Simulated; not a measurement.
# I6F2W, r2SCAN: a self-consistent calculation at fixed positions

Program: an electronic-structure code (development build), plane waves with its own PAW datasets. The cell is a known structure type with other elements put in, then strained and with its atoms displaced. It was generated, and needn't be a real material.

## Input

Lengths are in Å, energies in eV and positions fractional. Keys for the starting density, mixing and convergence are left out.

```yaml
crystal:
  lattice:
    - [0.102158, 5.19342, 5.246892]
    - [5.234864, 0.018426, 5.330625]
    - [5.228024, 5.270313, 0.025265]
  atoms:
    - { symbol: I, position: [0.77058, 0.223958, 0.243929] }
    - { symbol: I, position: [0.271045, 0.763089, 0.250807] }
    - { symbol: I, position: [0.240866, 0.759657, 0.779521] }
    - { symbol: I, position: [0.739881, 0.247701, 0.766804] }
    - { symbol: I, position: [0.244121, 0.274246, 0.754079] }
    - { symbol: I, position: [0.767633, 0.738396, 0.245991] }
    - { symbol: F, position: [0.231039, 0.240999, 0.258807] }
    - { symbol: F, position: [0.713115, 0.770142, 0.755949] }
    - { symbol: W, position: [0.973763, 0.995085, 0.036614] }
kpoints:
  mp_grid: { grid: [3, 3, 3], shift: [0.0, 0.0, 0.5] }
magnetization:
  spin_polarized: false
scf:
  occupations: { method: fermi_dirac }
  lower_state_search: "off"
hamiltonian:
  pseudopotentials: { kind: paw }
  xc: r2scan
basis:
  ecutwfc: 500
```

## Result

- Free energy: -57178.2670 eV per cell, -6353.1408 eV per atom (its zero depends on the PAW datasets)
- Energy extrapolated to zero smearing: -57178.1136 eV per cell
- Valence electrons: 130
- k-points at the start of the run: 14
- Spin: not polarised

Electrons near each atom are the smooth valence density's integral over a sphere (radii in Å: I 1.40, F 0.96, W 1.40). The spheres may overlap, only waves up to 11 Å⁻¹ are summed, and the values aren't ionic charges.

| Atom | Electrons |
|---|---|
| I 1 | 15.28 |
| I 2 | 15.03 |
| I 3 | 15.07 |
| I 4 | 15.04 |
| I 5 | 14.97 |
| I 6 | 15.12 |
| F 7 | 6.55 |
| F 8 | 6.55 |
| W 9 | 12.79 |

Long-wave Fourier components of the smooth valence density, as its integral over the cell times exp(-iG·r), in electrons:

| h k l | d, Å | Re | Im |
|---|---|---|---|
| 1 1 1 | 6.091 | 10.5 | -0.16 |
| 0 1 0 | 6.061 | 14.3 | 0.59 |
| 0 0 1 | 6.051 | 16.7 | -2.85 |
| 1 0 0 | 5.933 | 12.7 | 1.54 |
| 1 1 0 | 5.275 | 25.0 | 1.01 |
| 1 0 1 | 5.222 | 25.2 | -3.97 |
| 0 1 1 | 5.179 | 25.4 | -4.07 |
| 1 2 1 | 3.735 | -1.79 | -0.08 |
| 0 1 -1 | 3.732 | -2.83 | 5.86 |
| 1 1 2 | 3.712 | -1.61 | 3.60 |
| 2 1 1 | 3.690 | -2.24 | 8.55 |
| 1 0 -1 | 3.657 | -2.92 | 6.62 |
| 1 -1 0 | 3.643 | -2.61 | 5.79 |
| 1 2 0 | 3.196 | 16.2 | 1.06 |

This state isn't known to be the ground state.
